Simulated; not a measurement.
# MoGa, PBE: a self-consistent calculation at fixed positions

Program: an electronic-structure code (development build), plane waves with its own PAW datasets. The cell is a known structure type with other elements put in, then strained and with its atoms displaced. It was generated, and needn't be a real material.

## Input

Lengths are in Å, energies in eV and positions fractional. Keys for the starting density, mixing and convergence are left out.

```yaml
crystal:
  lattice:
    - [3.326485, -0.04105, 0.033411]
    - [-1.698793, 2.897693, 0.014895]
    - [0.033079, 0.036127, 3.220045]
  atoms:
    - { symbol: Mo, position: [0.003457, 0.011481, 0.99459] }
    - { symbol: Ga, position: [0.338662, 0.666754, 0.502452] }
kpoints:
  mp_grid: { grid: [6, 6, 6], shift: [0.5, 0.5, 0.5] }
magnetization:
  spin_polarized: false
scf:
  occupations: { method: fermi_dirac }
  lower_state_search: "off"
hamiltonian:
  pseudopotentials: { kind: paw }
  xc: pbe
basis:
  ecutwfc: 420
```

## Result

- Free energy: -8737.8928 eV per cell, -4368.9464 eV per atom (its zero depends on the PAW datasets)
- Energy extrapolated to zero smearing: -8737.8605 eV per cell
- Valence electrons: 27
- k-points at the start of the run: 108
- Spin: not polarised

Electrons near each atom are the smooth valence density's integral over a sphere (radii in Å: Mo 1.40, Ga 1.40). The spheres may overlap, only waves up to 11 Å⁻¹ are summed, and the values aren't ionic charges.

| Atom | Electrons |
|---|---|
| Mo 1 | 12.84 |
| Ga 2 | 12.75 |

Long-wave Fourier components of the smooth valence density, as its integral over the cell times exp(-iG·r), in electrons:

| h k l | d, Å | Re | Im |
|---|---|---|---|
| 0 0 1 | 3.219 | -1.23 | 0.43 |
| 1 -1 0 | 2.910 | 3.27 | 8.27 |
| 0 1 0 | 2.876 | 2.92 | 7.15 |
| 1 0 0 | 2.848 | 2.62 | -7.64 |
| 0 1 1 | 2.169 | 8.54 | -6.60 |
| 1 -1 1 | 2.166 | 8.30 | -6.10 |
| 1 0 1 | 2.164 | 8.93 | 6.22 |
| 1 -1 -1 | 2.152 | 8.44 | -6.29 |
| 0 1 -1 | 2.121 | 8.45 | -6.67 |
| 1 0 -1 | 2.103 | 8.39 | 5.85 |
| 1 -2 0 | 1.679 | 9.02 | 0.18 |
| 2 -1 0 | 1.663 | 8.91 | -0.31 |
| 1 1 0 | 1.643 | 8.73 | -0.47 |
| 0 0 2 | 1.609 | 8.35 | 0.00 |

This state isn't known to be the ground state.
